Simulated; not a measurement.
# Cu2SiZnSe4, PBE: a self-consistent calculation at fixed positions

Program: an electronic-structure code (development build), plane waves with its own PAW datasets. The cell is a known structure type with other elements put in, then strained and with its atoms displaced. It was generated, and needn't be a real material.

## Input

Lengths are in Å, energies in eV and positions fractional. Keys for the starting density, mixing and convergence are left out.

```yaml
crystal:
  lattice:
    - [-0.216738, 5.548509, 0.224818]
    - [5.535987, -0.216738, 0.29942]
    - [2.364879, 2.444577, -5.2595]
  atoms:
    - { symbol: Cu, position: [0.25268, 0.776488, 0.506316] }
    - { symbol: Cu, position: [0.728819, 0.188163, 0.524164] }
    - { symbol: Si, position: [0.477033, 0.506709, 0.006698] }
    - { symbol: Zn, position: [0.030443, 0.02995, 0.966061] }
    - { symbol: Se, position: [0.36926, 0.377149, 0.754351] }
    - { symbol: Se, position: [0.626068, 0.133527, 0.254529] }
    - { symbol: Se, position: [0.866485, 0.887763, 0.767899] }
    - { symbol: Se, position: [0.146219, 0.623441, 0.21034] }
kpoints:
  mp_grid: { grid: [4, 4, 4], shift: [0.0, 0.0, 0.0] }
magnetization:
  spin_polarized: false
scf:
  occupations: { method: fermi_dirac }
  lower_state_search: "off"
hamiltonian:
  pseudopotentials: { kind: paw }
  xc: pbe
basis:
  ecutwfc: 420
```

## Result

- Free energy: -39082.1829 eV per cell, -4885.2729 eV per atom (its zero depends on the PAW datasets)
- Energy extrapolated to zero smearing: -39082.1791 eV per cell
- Valence electrons: 118
- k-points at the start of the run: 36
- Spin: not polarised

Electrons near each atom are the smooth valence density's integral over a sphere (radii in Å: Cu 1.40, Si 1.40, Zn 1.40, Se 1.40). The spheres may overlap, only waves up to 11 Å⁻¹ are summed, and the values aren't ionic charges.

| Atom | Electrons |
|---|---|
| Cu 1 | 18.47 |
| Cu 2 | 18.98 |
| Si 3 | 3.69 |
| Zn 4 | 11.78 |
| Se 5 | 15.33 |
| Se 6 | 15.36 |
| Se 7 | 15.43 |
| Se 8 | 15.24 |

Long-wave Fourier components of the smooth valence density, as its integral over the cell times exp(-iG·r), in electrons:

| h k l | d, Å | Re | Im |
|---|---|---|---|
| 0 0 1 | 5.482 | -16.6 | 5.72 |
| 0 1 0 | 5.151 | 17.1 | -2.06 |
| 1 0 0 | 5.112 | 3.64 | -3.48 |
| 1 0 1 | 4.767 | 10.6 | -0.76 |
| 0 1 1 | 4.708 | -1.50 | 4.54 |
| 1 -1 0 | 4.072 | -20.5 | 5.60 |
| 1 1 1 | 3.740 | -19.6 | -1.43 |
| 1 1 0 | 3.304 | 39.7 | 47.8 |
| 1 -1 1 | 3.299 | 36.9 | 43.8 |
| 1 -1 -1 | 3.240 | 39.5 | -44.7 |
| 0 1 -1 | 3.214 | -4.12 | -3.39 |
| 1 0 -1 | 3.177 | 14.0 | -5.91 |
| 1 0 2 | 2.932 | 4.51 | -0.66 |
| 1 1 2 | 2.912 | 36.7 | -41.6 |

This state isn't known to be the ground state.
